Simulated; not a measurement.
# F6PtMn, LDA: a self-consistent calculation at fixed positions

Program: an electronic-structure code (development build), plane waves with its own PAW datasets. The cell is strained, with displaced atoms. It was generated, and needn't be a real material.

## Input

Lengths are in Å, energies in eV and positions fractional. Keys for the starting density, mixing and convergence are left out.

```yaml
crystal:
  lattice:
    - [5.089449, 0.086101, 0.051842]
    - [-2.470159, 4.40094, -0.003721]
    - [-0.0014, -2.938769, 4.741893]
  atoms:
    - { symbol: F, position: [0.237768, 0.887811, 0.748124] }
    - { symbol: F, position: [0.780995, 0.045537, 0.730018] }
    - { symbol: F, position: [0.608984, 0.491039, 0.776117] }
    - { symbol: F, position: [0.711415, 0.045373, 0.246079] }
    - { symbol: F, position: [0.127413, 0.889399, 0.209403] }
    - { symbol: F, position: [0.381435, 0.466617, 0.259016] }
    - { symbol: Pt, position: [0.054642, 0.031355, 0.003794] }
    - { symbol: Mn, position: [0.506455, 0.995412, 0.497858] }
kpoints:
  mp_grid: { grid: [4, 5, 4], shift: [0.0, 0.0, 0.5] }
magnetization:
  spin_polarized: false
scf:
  occupations: { method: fermi_dirac }
  lower_state_search: "off"
hamiltonian:
  pseudopotentials: { kind: paw }
  xc: lda
basis:
  ecutwfc: 420
```

## Result

- Free energy: -20840.4060 eV per cell, -2605.0507 eV per atom (its zero depends on the PAW datasets)
- Energy extrapolated to zero smearing: -20840.2441 eV per cell
- Valence electrons: 75
- k-points at the start of the run: 40
- Spin: not polarised

Electrons near each atom are the smooth valence density's integral over a sphere (radii in Å: F 0.96, Pt 1.40, Mn 1.40). The spheres may overlap, only waves up to 11 Å⁻¹ are summed, and the values aren't ionic charges.

| Atom | Electrons |
|---|---|
| F 1 | 6.83 |
| F 2 | 6.74 |
| F 3 | 6.61 |
| F 4 | 6.69 |
| F 5 | 6.85 |
| F 6 | 6.77 |
| Pt 7 | 18.16 |
| Mn 8 | 15.33 |

Long-wave Fourier components of the smooth valence density, as its integral over the cell times exp(-iG·r), in electrons:

| h k l | d, Å | Re | Im |
|---|---|---|---|
| 0 0 1 | 4.756 | 3.25 | -0.37 |
| 1 0 0 | 4.301 | -4.28 | -2.73 |
| 0 1 -1 | 4.230 | 2.21 | -1.31 |
| 1 -1 0 | 4.148 | 4.28 | -1.75 |
| 0 1 0 | 3.787 | 32.5 | 0.59 |
| 1 0 -1 | 3.756 | 29.6 | -4.11 |
| 1 -1 1 | 3.736 | 29.6 | -7.86 |
| 1 0 1 | 2.821 | 14.3 | -5.60 |
| 0 1 -2 | 2.768 | 10.8 | 2.25 |
| 1 -1 -1 | 2.742 | 15.3 | -2.55 |
| 1 1 -1 | 2.597 | 8.25 | -7.97 |
| 2 -1 0 | 2.543 | -0.76 | -9.15 |
| 1 -2 1 | 2.523 | 8.46 | -0.34 |
| 0 1 1 | 2.411 | -1.55 | -1.33 |

This state isn't known to be the ground state.
